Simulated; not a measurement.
# AgAsSe2, a composed functional: a self-consistent calculation at fixed positions

Program: an electronic-structure code (development build), plane waves with its own PAW datasets. The cell matches entry 1509200 of the Crystallography Open Database, at 0.990 times its volume per atom.

## Input

Lengths are in Å, energies in eV and positions fractional. Keys for the starting density, mixing and convergence are left out.

```yaml
crystal:
  lattice:
    - [3.902464, 0.0, 0.0]
    - [-1.951232, 3.379633, 0.0]
    - [-1.951232, 1.126541, 6.770252]
  atoms:
    - { symbol: Ag, position: [0.5, 0.5, 0.5] }
    - { symbol: As, position: [0.0, 0.0, 0.0] }
    - { symbol: Se, position: [0.26, 0.74, 0.78] }
    - { symbol: Se, position: [0.74, 0.26, 0.22] }
kpoints:
  mp_grid: { grid: [5, 5, 3], shift: [0.5, 0.5, 0.0] }
magnetization:
  spin_polarized: false
scf:
  occupations: { method: methfessel_paxton, width: 0.0254 }
  lower_state_search: "off"
hamiltonian:
  pseudopotentials: { kind: paw }
  xc: { exchange: { pbe: 0.36, rpw86: 0.64 }, correlation: pbe }
basis:
  ecutwfc: 420
```

## Result

- Free energy: -23478.2042 eV per cell, -5869.5510 eV per atom (its zero depends on the PAW datasets)
- Energy extrapolated to zero smearing: -23478.2042 eV per cell
- Valence electrons: 66
- k-points at the start of the run: 24
- Spin: not polarised

Electrons near each atom are the smooth valence density's integral over a sphere (radii in Å: Ag 1.40, As 1.40, Se 1.40). The spheres may overlap, only waves up to 11 Å⁻¹ are summed, and the values aren't ionic charges.

| Atom | Electrons |
|---|---|
| Ag 1 | 17.83 |
| As 2 | 13.81 |
| Se 3 | 14.97 |
| Se 4 | 14.97 |

Long-wave Fourier components of the smooth valence density, as its integral over the cell times exp(-iG·r), in electrons:

| h k l | d, Å | Re | Im |
|---|---|---|---|
| 0 0 1 | 6.770 | 1.71 | 0.00 |
| 0 0 2 | 3.385 | 2.64 | 0.00 |
| 1 0 0 | 3.334 | -4.39 | 0.00 |
| 1 -1 -1 | 3.334 | -4.40 | 0.00 |
| 0 1 0 | 3.334 | -4.39 | 0.00 |
| 1 0 -1 | 3.207 | 1.12 | 0.00 |
| 1 -1 0 | 3.207 | 1.11 | 0.00 |
| 0 1 1 | 3.207 | 1.12 | 0.00 |
| 1 0 1 | 2.813 | 41.7 | 0.00 |
| 0 1 -1 | 2.813 | 41.7 | 0.00 |
| 1 -1 -2 | 2.813 | 41.7 | 0.00 |
| 1 0 -2 | 2.598 | -8.34 | 0.00 |
| 0 1 2 | 2.598 | -8.34 | 0.00 |
| 1 -1 1 | 2.598 | -8.34 | 0.00 |

This state isn't known to be the ground state.
